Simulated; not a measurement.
# Ni2Ti4O8, PBE +U: a self-consistent calculation at fixed positions

Program: an electronic-structure code (development build), plane waves with its own PAW datasets. The cell is a known structure type with other elements put in, at an estimated volume. It was generated, and needn't be a real material.

## Input

Lengths are in Å, energies in eV and positions fractional. Keys for the starting density, mixing and convergence are left out.

```yaml
crystal:
  lattice:
    - [0.0, 4.14290848, 4.14290848]
    - [4.14290848, 0.0, 4.14290848]
    - [4.14290848, 4.14290848, 0.0]
  atoms:
    - { symbol: Ni, position: [0.0, 0.0, 0.0], spin: 2.0 }
    - { symbol: Ni, position: [0.25, 0.25, 0.25], spin: 2.0 }
    - { symbol: Ti, position: [0.625, 0.625, 0.625], spin: -1.0 }
    - { symbol: Ti, position: [0.125, 0.625, 0.625], spin: -1.0 }
    - { symbol: Ti, position: [0.625, 0.625, 0.125], spin: -1.0 }
    - { symbol: Ti, position: [0.625, 0.125, 0.625], spin: -1.0 }
    - { symbol: O, position: [0.3912, 0.3912, 0.3912] }
    - { symbol: O, position: [0.4236, 0.8588, 0.8588] }
    - { symbol: O, position: [0.3912, 0.3912, 0.8264] }
    - { symbol: O, position: [0.8588, 0.4236, 0.8588] }
    - { symbol: O, position: [0.8264, 0.3912, 0.3912] }
    - { symbol: O, position: [0.8588, 0.8588, 0.8588] }
    - { symbol: O, position: [0.3912, 0.8264, 0.3912] }
    - { symbol: O, position: [0.8588, 0.8588, 0.4236] }
kpoints:
  mp_grid: { grid: [4, 4, 4], shift: [0.0, 0.0, 0.0] }
magnetization:
  spin_polarized: true
scf:
  occupations: { method: fermi_dirac }
hamiltonian:
  pseudopotentials: { kind: paw }
  xc: pbe
  hubbard:
    projectors: atomic
    sites:
      - { species: Ni, l: d, u_eff: 4.84 }
      - { species: Ti, l: d, u_eff: 5.77 }
basis:
  ecutwfc: 420
```

## Result

- Free energy: -26200.9970 eV per cell, -1871.4998 eV per atom (its zero depends on the PAW datasets)
- Energy extrapolated to zero smearing: -26200.9663 eV per cell
- Valence electrons: 132
- k-points at the start of the run: 36 (the crystal's symmetry wasn't imposed)
- Spin: collinear
- Total spin moment of the cell: about 0.0 μB

Electrons near each atom are the smooth valence density's integral over a sphere (radii in Å: Ni 1.38, Ti 1.40, O 0.95). The spheres may overlap, only waves up to 11 Å⁻¹ are summed, and the values aren't ionic charges. The spin moments are the program's own, from other spheres that don't overlap.

| Atom | Electrons | Spin moment, μB |
|---|---|---|
| Ni 1 | 17.64 | 0.99 |
| Ni 2 | 17.64 | 1.00 |
| Ti 3 | 12.26 | -0.44 |
| Ti 4 | 12.17 | -0.13 |
| Ti 5 | 12.28 | -0.56 |
| Ti 6 | 12.28 | -0.56 |
| O 7 | 5.87 | 0.03 |
| O 8 | 5.88 | 0.04 |
| O 9 | 5.86 | 0.05 |
| O 10 | 5.86 | 0.05 |
| O 11 | 5.88 | 0.04 |
| O 12 | 5.87 | 0.03 |
| O 13 | 5.86 | 0.05 |
| O 14 | 5.86 | 0.05 |

Long-wave Fourier components of the smooth valence density, as its integral over the cell times exp(-iG·r), in electrons:

| h k l | d, Å | Re | Im |
|---|---|---|---|
| 0 0 1 | 4.784 | -2.05 | 2.06 |
| 0 1 0 | 4.784 | -2.05 | 2.06 |
| 1 0 0 | 4.784 | -2.15 | 2.15 |
| 1 1 1 | 4.784 | -2.07 | -2.07 |
| 0 1 1 | 4.143 | 0.00 | 0.15 |
| 1 2 1 | 2.929 | 28.3 | -0.03 |
| 2 1 1 | 2.929 | 28.7 | -0.07 |
| 0 1 -1 | 2.929 | 28.3 | 0.00 |
| 1 0 -1 | 2.929 | 28.5 | -0.04 |
| 1 1 2 | 2.929 | 28.3 | -0.03 |
| 1 -1 0 | 2.929 | 28.6 | -0.04 |
| 0 1 2 | 2.498 | 19.9 | 19.9 |
| 0 2 1 | 2.498 | 19.9 | 19.9 |
| 1 0 2 | 2.498 | 19.9 | 19.9 |

This state isn't known to be the ground state.
